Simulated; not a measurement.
# Ti5Se8Tl, r2SCAN: a self-consistent calculation at fixed positions

Program: an electronic-structure code (development build), plane waves with its own PAW datasets. The cell is strained, with displaced atoms. It was generated, and needn't be a real material.

## Input

Lengths are in Å, energies in eV and positions fractional. Keys for the starting density, mixing and convergence are left out.

```yaml
crystal:
  lattice:
    - [0.002596, 3.674482, 0.079888]
    - [9.664797, -1.83044, -0.033172]
    - [2.282948, -0.195266, -9.247361]
  atoms:
    - { symbol: Ti, position: [0.125211, 0.320985, 0.520219] }
    - { symbol: Ti, position: [0.794814, 0.706296, 0.496263] }
    - { symbol: Ti, position: [0.730174, 0.557872, 0.850743] }
    - { symbol: Ti, position: [0.194624, 0.425733, 0.141976] }
    - { symbol: Se, position: [0.697535, 0.342427, 0.997094] }
    - { symbol: Se, position: [0.301846, 0.716643, 0.017916] }
    - { symbol: Se, position: [0.984944, 0.822392, 0.697151] }
    - { symbol: Se, position: [0.082961, 0.162202, 0.331292] }
    - { symbol: Ti, position: [0.442697, 0.994967, 0.522007] }
    - { symbol: Se, position: [0.276497, 0.518589, 0.683616] }
    - { symbol: Se, position: [0.798642, 0.47424, 0.369072] }
    - { symbol: Se, position: [0.548106, 0.16876, 0.68725] }
    - { symbol: Se, position: [0.383579, 0.84653, 0.336158] }
    - { symbol: Tl, position: [0.053042, 0.97577, 0.999333] }
kpoints:
  mp_grid: { grid: [5, 2, 2], shift: [0.0, 0.0, 0.0] }
magnetization:
  spin_polarized: false
scf:
  occupations: { method: gaussian, width: 0.018 }
  lower_state_search: "off"
hamiltonian:
  pseudopotentials: { kind: paw }
  xc: r2scan
basis:
  ecutwfc: 500
```

## Result

- Free energy: -67819.3522 eV per cell, -4844.2394 eV per atom (its zero depends on the PAW datasets)
- Energy extrapolated to zero smearing: -67819.3522 eV per cell
- Valence electrons: 201
- k-points at the start of the run: 12
- Spin: not polarised

Electrons near each atom are the smooth valence density's integral over a sphere (radii in Å: Ti 1.40, Se 1.40, Tl 1.40). The spheres may overlap, only waves up to 11 Å⁻¹ are summed, and the values aren't ionic charges.

| Atom | Electrons |
|---|---|
| Ti 1 | 10.85 |
| Ti 2 | 10.77 |
| Ti 3 | 11.08 |
| Ti 4 | 10.67 |
| Se 5 | 15.34 |
| Se 6 | 14.96 |
| Se 7 | 15.17 |
| Se 8 | 15.07 |
| Ti 9 | 10.75 |
| Se 10 | 15.26 |
| Se 11 | 15.23 |
| Se 12 | 15.10 |
| Se 13 | 15.15 |
| Tl 14 | 11.14 |

Long-wave Fourier components of the smooth valence density, as the integral over the cell of the density times exp(-iG·r), in electrons:

| h k l | d, Å | Re | Im |
|---|---|---|---|
| 0 1 0 | 9.386 | -16.2 | 3.23 |
| 0 0 1 | 9.242 | -20.0 | 6.51 |
| 0 1 1 | 7.550 | -20.4 | 0.05 |
| 0 1 -1 | 5.916 | -4.22 | 6.51 |
| 0 2 0 | 4.693 | -0.76 | 14.9 |
| 0 2 1 | 4.658 | 16.4 | 7.54 |
| 0 0 2 | 4.621 | 15.3 | 1.90 |
| 0 1 2 | 4.605 | -4.20 | 2.45 |
| 0 2 -1 | 3.831 | -14.3 | 4.96 |
| 0 1 -2 | 3.801 | 2.61 | 2.69 |
| 0 2 2 | 3.775 | -4.59 | 19.3 |
| 1 0 0 | 3.612 | 5.72 | -12.8 |
| 1 -1 0 | 3.596 | -12.3 | -14.3 |
| 1 -1 -1 | 3.455 | -21.8 | -7.92 |

This state isn't known to be the ground state.
